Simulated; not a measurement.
# Bi4Fe4O12, PBE +U: a self-consistent calculation at fixed positions

Program: an electronic-structure code (development build), plane waves with its own PAW datasets. The cell matches entry 2102911 of the Crystallography Open Database, at 1.048 times its volume per atom.

## Input

Lengths are in Å, energies in eV and positions fractional. Keys for the starting density, mixing and convergence are left out.

```yaml
crystal:
  lattice:
    - [0.0, 3.27852637, 9.42014807]
    - [5.67858687, 0.0, 0.0]
    - [0.0, -3.27853653, 4.71007403]
  atoms:
    - { symbol: Bi, position: [0.0, 0.0, 0.0] }
    - { symbol: Bi, position: [0.5, 0.5, 0.0] }
    - { symbol: Bi, position: [0.0, 0.5, 0.5] }
    - { symbol: Bi, position: [0.5, 0.0, 0.5] }
    - { symbol: Fe, position: [0.22084, 0.0, 0.22084], spin: 4.0 }
    - { symbol: Fe, position: [0.72084, 0.5, 0.22084], spin: -4.0 }
    - { symbol: Fe, position: [0.22084, 0.5, 0.72084], spin: 4.0 }
    - { symbol: Fe, position: [0.72084, 0.0, 0.72084], spin: -4.0 }
    - { symbol: O, position: [0.46154, 0.93865, 0.93529] }
    - { symbol: O, position: [0.96154, 0.43865, 0.93529] }
    - { symbol: O, position: [0.16774, 0.76755, 0.52289] }
    - { symbol: O, position: [0.66774, 0.26755, 0.52289] }
    - { symbol: O, position: [0.22909, 0.2938, 0.40019] }
    - { symbol: O, position: [0.72909, 0.7938, 0.40019] }
    - { symbol: O, position: [0.22909, 0.2062, 0.90019] }
    - { symbol: O, position: [0.72909, 0.7062, 0.90019] }
    - { symbol: O, position: [0.46154, 0.56135, 0.43529] }
    - { symbol: O, position: [0.96154, 0.06135, 0.43529] }
    - { symbol: O, position: [0.16774, 0.73245, 0.02289] }
    - { symbol: O, position: [0.66774, 0.23245, 0.02289] }
kpoints:
  mp_grid: { grid: [3, 3, 4], shift: [0.5, 0.0, 0.0] }
magnetization:
  spin_polarized: true
scf:
  occupations: { method: fermi_dirac, width: 0.101 }
hamiltonian:
  pseudopotentials: { kind: paw }
  xc: pbe
  hubbard:
    projectors: all-electron-ortho-atomic
    sites: [{ species: Fe, l: d, u_eff: 1.21 }]
basis:
  ecutwfc: 420
```

## Result

- Free energy: -74309.6506 eV per cell, -3715.4825 eV per atom (its zero depends on the PAW datasets)
- Energy extrapolated to zero smearing: -74309.6497 eV per cell
- Valence electrons: 196
- k-points at the start of the run: 19 (the crystal's symmetry wasn't imposed)
- Spin: collinear
- Total spin moment of the cell: about 0.0 μB

Electrons near each atom are the smooth valence density's integral over a sphere (radii in Å: Bi 1.40, Fe 1.40, O 0.95). The spheres may overlap, only waves up to 11 Å⁻¹ are summed, and the values aren't ionic charges. The spin moments are the program's own, from other spheres that don't overlap.

| Atom | Electrons | Spin moment, μB |
|---|---|---|
| Bi 1 | 12.57 | 0.00 |
| Bi 2 | 12.57 | 0.00 |
| Bi 3 | 12.57 | 0.00 |
| Bi 4 | 12.57 | 0.00 |
| Fe 5 | 15.65 | -3.66 |
| Fe 6 | 15.65 | -3.66 |
| Fe 7 | 15.65 | 3.66 |
| Fe 8 | 15.65 | 3.66 |
| O 9 | 5.64 | -0.06 |
| O 10 | 5.64 | -0.06 |
| O 11 | 5.64 | -0.06 |
| O 12 | 5.64 | -0.06 |
| O 13 | 5.64 | -0.06 |
| O 14 | 5.64 | -0.06 |
| O 15 | 5.64 | 0.06 |
| O 16 | 5.64 | 0.06 |
| O 17 | 5.64 | 0.06 |
| O 18 | 5.64 | 0.06 |
| O 19 | 5.64 | 0.06 |
| O 20 | 5.64 | 0.06 |

Long-wave Fourier components of the smooth valence density, as its integral over the cell times exp(-iG·r), in electrons:

| h k l | d, Å | Re | Im |
|---|---|---|---|
| 1 1 1 | 4.036 | -20.0 | -31.8 |
| 1 -1 1 | 4.036 | -20.0 | -31.8 |
| 2 0 0 | 4.036 | -20.0 | -31.8 |
| 2 0 2 | 2.869 | 53.3 | 17.0 |
| 3 1 1 | 2.869 | 53.3 | 17.0 |
| 3 -1 1 | 2.869 | 53.3 | 17.0 |
| 0 2 0 | 2.839 | 53.6 | 0.00 |
| 1 1 -1 | 2.839 | 53.6 | 0.00 |
| 1 -1 -1 | 2.839 | 53.6 | 0.00 |
| 1 1 2 | 2.432 | 17.1 | -13.7 |
| 1 -1 2 | 2.432 | -17.1 | 13.7 |
| 2 2 1 | 2.432 | -17.1 | 13.7 |
| 2 -2 1 | 2.432 | 17.1 | -13.7 |
| 3 1 0 | 2.432 | 17.1 | -13.7 |

This state isn't known to be the ground state.
